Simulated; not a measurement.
# S4GeHgCu2, PBE: a self-consistent calculation at fixed positions

Program: an electronic-structure code (development build), plane waves with its own PAW datasets. The cell matches entry 1532032 of the Crystallography Open Database, at 1.008 times its volume per atom.

## Input

Lengths are in Å, energies in eV and positions fractional. Keys for the starting density, mixing and convergence are left out.

```yaml
crystal:
  lattice:
    - [0.0, 5.501715, 0.0]
    - [5.501715, 0.0, 0.0]
    - [2.750858, 2.750858, -5.284998]
  atoms:
    - { symbol: S, position: [0.4, 0.4, 0.7358] }
    - { symbol: S, position: [0.6, 0.1358, 0.2642] }
    - { symbol: S, position: [0.8642, 0.8642, 0.7358] }
    - { symbol: S, position: [0.1358, 0.6, 0.2642] }
    - { symbol: Ge, position: [0.5, 0.5, 0.0] }
    - { symbol: Hg, position: [0.0, 0.0, 0.0] }
    - { symbol: Cu, position: [0.75, 0.25, 0.5] }
    - { symbol: Cu, position: [0.25, 0.75, 0.5] }
kpoints:
  mp_grid: { grid: [4, 4, 4], shift: [0.0, 0.0, 0.5] }
magnetization:
  spin_polarized: false
scf:
  occupations: { method: fermi_dirac }
  lower_state_search: "off"
hamiltonian:
  pseudopotentials: { kind: paw }
  xc: pbe
basis:
  ecutwfc: 420
```

## Result

- Free energy: -34969.2954 eV per cell, -4371.1619 eV per atom (its zero depends on the PAW datasets)
- Energy extrapolated to zero smearing: -34969.2927 eV per cell
- Valence electrons: 96
- k-points at the start of the run: 11
- Spin: not polarised

Electrons near each atom are the smooth valence density's integral over a sphere (radii in Å: S 1.32, Ge 1.40, Hg 1.40, Cu 1.40). The spheres may overlap, only waves up to 11 Å⁻¹ are summed, and the values aren't ionic charges.

| Atom | Electrons |
|---|---|
| S 1 | 5.44 |
| S 2 | 5.44 |
| S 3 | 5.44 |
| S 4 | 5.44 |
| Ge 5 | 13.23 |
| Hg 6 | 18.71 |
| Cu 7 | 18.76 |
| Cu 8 | 18.76 |

Long-wave Fourier components of the smooth valence density, as its integral over the cell times exp(-iG·r), in electrons:

| h k l | d, Å | Re | Im |
|---|---|---|---|
| 0 0 1 | 5.285 | -7.24 | 0.00 |
| 0 1 1 | 4.880 | 3.36 | 0.00 |
| 1 0 1 | 4.880 | 3.36 | 0.00 |
| 0 1 0 | 4.880 | 3.36 | 0.00 |
| 1 0 0 | 4.880 | 3.36 | 0.00 |
| 1 1 1 | 3.890 | -6.32 | 0.00 |
| 1 -1 0 | 3.890 | -6.32 | 0.00 |
| 1 1 2 | 3.133 | 52.4 | -11.0 |
| 1 -1 1 | 3.133 | 52.4 | 11.0 |
| 1 -1 -1 | 3.133 | 52.4 | -11.0 |
| 1 1 0 | 3.133 | 52.4 | 11.0 |
| 0 1 2 | 2.967 | 3.84 | 0.00 |
| 0 1 -1 | 2.967 | 3.84 | 0.00 |
| 1 0 2 | 2.967 | 3.84 | 0.00 |

This state isn't known to be the ground state.
